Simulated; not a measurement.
# Ba2Sn2Ag4Se8, a composed functional: a self-consistent calculation at fixed positions

Program: an electronic-structure code (development build), plane waves with its own PAW datasets. The cell is a slab in vacuum. It was generated, and needn't be a real material.

## Input

Lengths are in Å, energies in eV and positions fractional. Keys for the starting density, mixing and convergence are left out.

```yaml
crystal:
  lattice:
    - [6.549073, 0.0, 0.0]
    - [-1.327698, -6.388663, 0.0]
    - [0.0, 0.0, 25.20701773]
  atoms:
    - { symbol: Ba, position: [0.359575, 0.610724, 0.45671071] }
    - { symbol: Ba, position: [0.828936, 0.133895, 0.66279232] }
    - { symbol: Sn, position: [0.874914, 0.131428, 0.45766767] }
    - { symbol: Sn, position: [0.330511, 0.646632, 0.66241139] }
    - { symbol: Ag, position: [0.842312, 0.550228, 0.35732165] }
    - { symbol: Ag, position: [0.301064, 0.08022, 0.55995296] }
    - { symbol: Ag, position: [0.435397, 0.162752, 0.35714766] }
    - { symbol: Ag, position: [0.907149, 0.696405, 0.56178073] }
    - { symbol: Se, position: [0.22356, 0.429913, 0.33720768] }
    - { symbol: Se, position: [0.684159, 0.959589, 0.54019373] }
    - { symbol: Se, position: [0.702517, 0.939077, 0.37602932] }
    - { symbol: Se, position: [0.168165, 0.466094, 0.58109315] }
    - { symbol: Se, position: [0.250239, 0.08973, 0.4619871] }
    - { symbol: Se, position: [0.704834, 0.621372, 0.66065879] }
    - { symbol: Se, position: [0.851926, 0.495495, 0.45742442] }
    - { symbol: Se, position: [0.306001, 0.023277, 0.65973899] }
kpoints:
  mp_grid: { grid: [3, 3, 1], shift: [0.5, 0.0, 0.0] }
magnetization:
  spin_polarized: false
scf:
  occupations: { method: cold, width: 0.0261 }
  lower_state_search: "off"
hamiltonian:
  pseudopotentials: { kind: paw }
  xc: { exchange: r2scan, correlation: pbesol }
efield:
  axis: 3
  dipole_correction: true
basis:
  ecutwfc: 500
```

## Result

- Free energy: -98377.5117 eV per cell, -6148.5945 eV per atom (its zero depends on the PAW datasets)
- Energy extrapolated to zero smearing: -98377.5094 eV per cell
- Valence electrons: 252
- k-points at the start of the run: 5
- Spin: not polarised

Electrons near each atom are the smooth valence density's integral over a sphere (radii in Å: Ba 1.40, Sn 1.40, Ag 1.40, Se 1.40). The spheres may overlap, only waves up to 11 Å⁻¹ are summed, and the values aren't ionic charges.

| Atom | Electrons |
|---|---|
| Ba 1 | 7.32 |
| Ba 2 | 7.30 |
| Sn 3 | 12.32 |
| Sn 4 | 12.30 |
| Ag 5 | 17.87 |
| Ag 6 | 18.05 |
| Ag 7 | 18.01 |
| Ag 8 | 18.03 |
| Se 9 | 14.94 |
| Se 10 | 15.14 |
| Se 11 | 15.07 |
| Se 12 | 15.15 |
| Se 13 | 15.15 |
| Se 14 | 15.09 |
| Se 15 | 15.20 |
| Se 16 | 15.15 |

Long-wave Fourier components of the smooth valence density, as its integral over the cell times exp(-iG·r), in electrons:

| h k l | d, Å | Re | Im |
|---|---|---|---|
| 0 0 1 | 25.207 | -190 | 4.33 |
| 0 0 2 | 12.604 | 56.4 | -2.67 |
| 0 0 3 | 8.402 | 46.2 | -0.10 |
| 1 0 0 | 6.412 | 2.94 | -3.16 |
| 0 1 0 | 6.389 | 3.71 | -1.76 |
| 0 0 4 | 6.302 | -56.6 | -5.78 |
| 1 0 1 | 6.214 | 3.11 | -1.95 |
| 1 0 -1 | 6.214 | -20.9 | 1.33 |
| 0 1 1 | 6.193 | -33.7 | 11.4 |
| 0 1 -1 | 6.193 | 15.4 | -6.36 |
| 1 0 2 | 5.715 | -0.42 | 5.04 |
| 1 0 -2 | 5.715 | 41.4 | 7.45 |
| 0 1 2 | 5.698 | 49.5 | -12.2 |
| 0 1 -2 | 5.698 | -10.6 | 4.08 |

This state isn't known to be the ground state.
